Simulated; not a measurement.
# Ni2As2O6, r2SCAN: a self-consistent calculation at fixed positions

Program: an electronic-structure code (development build), plane waves with its own PAW datasets. The cell is a known structure type with other elements put in, at an estimated volume. It was generated, and needn't be a real material.

## Input

Lengths are in Å, energies in eV and positions fractional. Keys for the starting density, mixing and convergence are left out.

```yaml
crystal:
  lattice:
    - [5.163859, 0.0, 0.0]
    - [-2.58193, 4.472034, 0.0]
    - [-2.58193, 1.490674, 5.499745]
  atoms:
    - { symbol: Ni, position: [0.0, 0.0, 0.0] }
    - { symbol: Ni, position: [0.5, 0.5, 0.5] }
    - { symbol: As, position: [0.25, 0.75, 0.75] }
    - { symbol: As, position: [0.75, 0.25, 0.25] }
    - { symbol: O, position: [0.9701, 0.4701, 0.75] }
    - { symbol: O, position: [0.5299, 0.75, 0.75] }
    - { symbol: O, position: [0.25, 0.0299, 0.75] }
    - { symbol: O, position: [0.0299, 0.5299, 0.25] }
    - { symbol: O, position: [0.4701, 0.25, 0.25] }
    - { symbol: O, position: [0.75, 0.9701, 0.25] }
kpoints:
  mp_grid: { grid: [4, 4, 4], shift: [0.0, 0.0, 0.0] }
magnetization:
  spin_polarized: false
scf:
  occupations: { method: fermi_dirac }
  lower_state_search: "off"
hamiltonian:
  pseudopotentials: { kind: paw }
  xc: r2scan
basis:
  ecutwfc: 500
```

## Result

- Free energy: -24812.3594 eV per cell, -2481.2359 eV per atom (its zero depends on the PAW datasets)
- Energy extrapolated to zero smearing: -24812.1565 eV per cell
- Valence electrons: 102
- k-points at the start of the run: 13
- Spin: not polarised

Electrons near each atom are the smooth valence density's integral over a sphere (radii in Å: Ni 1.38, As 1.40, O 0.95). The spheres may overlap, only waves up to 11 Å⁻¹ are summed, and the values aren't ionic charges.

| Atom | Electrons |
|---|---|
| Ni 1 | 17.02 |
| Ni 2 | 17.02 |
| As 3 | 19.47 |
| As 4 | 19.47 |
| O 5 | 6.15 |
| O 6 | 6.15 |
| O 7 | 6.15 |
| O 8 | 6.15 |
| O 9 | 6.15 |
| O 10 | 6.15 |

Long-wave Fourier components of the smooth valence density, as its integral over the cell times exp(-iG·r), in electrons:

| h k l | d, Å | Re | Im |
|---|---|---|---|
| 1 0 -1 | 3.932 | 1.22 | 0.00 |
| 0 1 1 | 3.932 | 1.22 | 0.00 |
| 1 -1 0 | 3.932 | 1.22 | 0.00 |
| 0 1 -1 | 3.032 | 52.9 | 0.00 |
| 1 0 1 | 3.032 | 52.9 | 0.00 |
| 1 -1 -2 | 3.032 | 52.9 | 0.00 |
| 0 0 2 | 2.750 | -18.2 | 0.00 |
| 1 1 0 | 2.582 | 32.3 | 0.00 |
| 1 -2 -1 | 2.582 | 32.3 | 0.00 |
| 2 -1 -1 | 2.582 | 32.3 | 0.00 |
| 1 1 1 | 2.337 | 17.2 | 0.00 |
| 1 1 -1 | 2.337 | -17.2 | 0.00 |
| 1 -2 0 | 2.337 | 17.2 | 0.00 |
| 2 -1 0 | 2.337 | -17.2 | 0.00 |

This state isn't known to be the ground state.
